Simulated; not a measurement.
# V2Na2Cl6, PBE: a self-consistent calculation at fixed positions

Program: an electronic-structure code (development build), plane waves with its own PAW datasets. The cell is a known structure type with other elements put in, at an estimated volume. It was generated, and needn't be a real material.

## Input

Lengths are in Å, energies in eV and positions fractional. Keys for the starting density, mixing and convergence are left out.

```yaml
crystal:
  lattice:
    - [6.699046, 0.0, 0.0]
    - [-3.349523, 5.801547, 0.0]
    - [0.0, 0.0, 5.678997]
  atoms:
    - { symbol: V, position: [0.0, 0.0, 0.0] }
    - { symbol: V, position: [0.0, 0.0, 0.5] }
    - { symbol: Na, position: [0.3333, 0.6667, 0.75] }
    - { symbol: Na, position: [0.6666, 0.3333, 0.25] }
    - { symbol: Cl, position: [0.1666, 0.3332, 0.25] }
    - { symbol: Cl, position: [0.8334, 0.1666, 0.75] }
    - { symbol: Cl, position: [0.6668, 0.8334, 0.25] }
    - { symbol: Cl, position: [0.8334, 0.6668, 0.75] }
    - { symbol: Cl, position: [0.1666, 0.8334, 0.25] }
    - { symbol: Cl, position: [0.3332, 0.1666, 0.75] }
kpoints:
  mp_grid: { grid: [3, 3, 3], shift: [0.0, 0.0, 0.5] }
magnetization:
  spin_polarized: false
scf:
  occupations: { method: fermi_dirac }
  lower_state_search: "off"
hamiltonian:
  pseudopotentials: { kind: paw }
  xc: pbe
basis:
  ecutwfc: 420
```

## Result

- Free energy: -15285.9520 eV per cell, -1528.5952 eV per atom (its zero depends on the PAW datasets)
- Energy extrapolated to zero smearing: -15285.6878 eV per cell
- Valence electrons: 86
- k-points at the start of the run: 8
- Spin: not polarised

Electrons near each atom are the smooth valence density's integral over a sphere (radii in Å: V 1.40, Na 1.40, Cl 1.28). The spheres may overlap, only waves up to 11 Å⁻¹ are summed, and the values aren't ionic charges.

| Atom | Electrons |
|---|---|
| V 1 | 12.36 |
| V 2 | 12.36 |
| Na 3 | 8.06 |
| Na 4 | 8.06 |
| Cl 5 | 6.30 |
| Cl 6 | 6.30 |
| Cl 7 | 6.30 |
| Cl 8 | 6.30 |
| Cl 9 | 6.30 |
| Cl 10 | 6.30 |

Long-wave Fourier components of the smooth valence density, as its integral over the cell times exp(-iG·r), in electrons:

| h k l | d, Å | Re | Im |
|---|---|---|---|
| 0 1 0 | 5.801 | 20.5 | 0.00 |
| 1 0 0 | 5.801 | 20.5 | 0.00 |
| 1 -1 0 | 5.801 | 20.5 | 0.00 |
| 0 1 1 | 4.058 | -4.22 | 0.00 |
| 0 1 -1 | 4.058 | 4.22 | 0.00 |
| 1 0 1 | 4.058 | 4.22 | 0.00 |
| 1 0 -1 | 4.058 | -4.22 | 0.00 |
| 1 -1 1 | 4.058 | -4.22 | 0.00 |
| 1 -1 -1 | 4.058 | 4.22 | 0.00 |
| 1 1 0 | 3.349 | 23.5 | 0.00 |
| 1 -2 0 | 3.349 | 23.5 | 0.00 |
| 2 -1 0 | 3.349 | 23.5 | 0.01 |
| 0 2 0 | 2.901 | -0.13 | 0.00 |
| 2 0 0 | 2.901 | -0.12 | 0.00 |

This state isn't known to be the ground state.
